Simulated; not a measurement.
# Ba3Cd2Sb3, a composed functional: a self-consistent calculation at fixed positions

Program: an electronic-structure code (development build), plane waves with its own PAW datasets. The cell is a crystal's, with a point defect. It was generated, and needn't be a real material.

## Input

Lengths are in Å, energies in eV and positions fractional. Keys for the starting density, mixing and convergence are left out.

```yaml
crystal:
  lattice:
    - [-0.110176, 4.807984, -0.079149]
    - [8.542094, -2.605841, 0.019064]
    - [2.781059, 0.049916, -6.905111]
  atoms:
    - { symbol: Ba, position: [0.064133, 0.25162, 0.461793] }
    - { symbol: Ba, position: [0.850915, 0.716841, 0.587109] }
    - { symbol: Ba, position: [0.037574, 0.001465, 0.034146] }
    - { symbol: Cd, position: [0.267346, 0.680719, 0.983451] }
    - { symbol: Cd, position: [0.68597, 0.346953, 0.027499] }
    - { symbol: Sb, position: [0.215856, 0.412566, 0.807378] }
    - { symbol: Sb, position: [0.769085, 0.588969, 0.171232] }
    - { symbol: Sb, position: [0.508754, 0.993506, 0.303197] }
kpoints:
  mp_grid: { grid: [4, 3, 3], shift: [0.0, 0.5, 0.0] }
magnetization:
  spin_polarized: false
scf:
  occupations: { method: fermi_dirac }
  lower_state_search: "off"
hamiltonian:
  pseudopotentials: { kind: paw }
  xc: { exchange: r2scan, correlation: pbe }
basis:
  ecutwfc: 500
```

## Result

- Free energy: -53928.9098 eV per cell, -6741.1137 eV per atom (its zero depends on the PAW datasets)
- Energy extrapolated to zero smearing: -53928.8599 eV per cell
- Valence electrons: 115
- k-points at the start of the run: 19
- Spin: not polarised

Electrons near each atom are the smooth valence density's integral over a sphere (radii in Å: Ba 1.40, Cd 1.40, Sb 1.40). The spheres may overlap, only waves up to 11 Å⁻¹ are summed, and the values aren't ionic charges.

| Atom | Electrons |
|---|---|
| Ba 1 | 7.34 |
| Ba 2 | 7.37 |
| Ba 3 | 7.47 |
| Cd 4 | 18.82 |
| Cd 5 | 18.83 |
| Sb 6 | 13.28 |
| Sb 7 | 13.34 |
| Sb 8 | 13.28 |

Long-wave Fourier components of the smooth valence density, as its integral over the cell times exp(-iG·r), in electrons:

| h k l | d, Å | Re | Im |
|---|---|---|---|
| 0 1 0 | 7.856 | -21.7 | 2.14 |
| 0 0 1 | 6.896 | 36.5 | -12.8 |
| 0 1 1 | 6.547 | -19.4 | -11.5 |
| 1 -1 0 | 4.666 | -13.9 | -4.12 |
| 1 0 0 | 4.522 | -1.66 | 0.58 |
| 0 1 -1 | 4.422 | -24.6 | 15.5 |
| 0 2 1 | 4.151 | -13.2 | -10.0 |
| 1 0 1 | 4.050 | 16.6 | 8.78 |
| 1 -1 -1 | 4.015 | 3.44 | -18.8 |
| 0 2 0 | 3.928 | 0.48 | 1.59 |
| 1 -1 1 | 3.729 | -31.2 | 0.87 |
| 0 1 2 | 3.713 | 0.04 | 8.98 |
| 1 -2 0 | 3.642 | -3.36 | 8.12 |
| 1 -2 -1 | 3.590 | 22.4 | 1.92 |

This state isn't known to be the ground state.
